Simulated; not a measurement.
# SeTl, PBE: a self-consistent calculation at fixed positions

Program: an electronic-structure code (development build), plane waves with its own PAW datasets. The cell is a known structure type with other elements put in, at an estimated volume. It was generated, and needn't be a real material.

## Input

Lengths are in Å, energies in eV and positions fractional. Keys for the starting density, mixing and convergence are left out.

```yaml
crystal:
  lattice:
    - [0.0, 2.920378, 2.920378]
    - [2.920378, 0.0, 2.920378]
    - [2.920378, 2.920378, 0.0]
  atoms:
    - { symbol: Se, position: [0.5, 0.5, 0.5] }
    - { symbol: Tl, position: [0.0, 0.0, 0.0] }
kpoints:
  mp_grid: { grid: [5, 5, 5], shift: [0.0, 0.0, 0.0] }
magnetization:
  spin_polarized: false
scf:
  occupations: { method: fermi_dirac, width: 0.0575 }
  lower_state_search: "off"
hamiltonian:
  pseudopotentials: { kind: paw }
  xc: pbe
basis:
  ecutwfc: 420
```

## Result

- Free energy: -16913.5425 eV per cell, -8456.7712 eV per atom (its zero depends on the PAW datasets)
- Energy extrapolated to zero smearing: -16913.5326 eV per cell
- Valence electrons: 29
- k-points at the start of the run: 10
- Spin: not polarised

Electrons near each atom are the smooth valence density's integral over a sphere (radii in Å: Se 1.40, Tl 1.40). The spheres may overlap, only waves up to 11 Å⁻¹ are summed, and the values aren't ionic charges.

| Atom | Electrons |
|---|---|
| Se 1 | 14.99 |
| Tl 2 | 11.28 |

Long-wave Fourier components of the smooth valence density, as the integral over the cell of the density times exp(-iG·r), in electrons:

| h k l | d, Å | Re | Im |
|---|---|---|---|
| 0 0 1 | 3.372 | -3.95 | 0.00 |
| 0 1 0 | 3.372 | -3.95 | 0.00 |
| 1 0 0 | 3.372 | -3.95 | 0.00 |
| 1 1 1 | 3.372 | -3.95 | 0.00 |
| 0 1 1 | 2.920 | 17.4 | 0.00 |
| 1 0 1 | 2.920 | 17.4 | 0.00 |
| 1 1 0 | 2.920 | 17.4 | 0.00 |
| 0 1 -1 | 2.065 | 12.1 | 0.00 |
| 1 0 -1 | 2.065 | 12.1 | 0.00 |
| 1 1 2 | 2.065 | 12.1 | 0.00 |
| 1 -1 0 | 2.065 | 12.1 | 0.00 |
| 1 2 1 | 2.065 | 12.1 | 0.00 |
| 2 1 1 | 2.065 | 12.1 | 0.00 |
| 1 1 -1 | 1.761 | -3.85 | 0.00 |

This state isn't known to be the ground state.
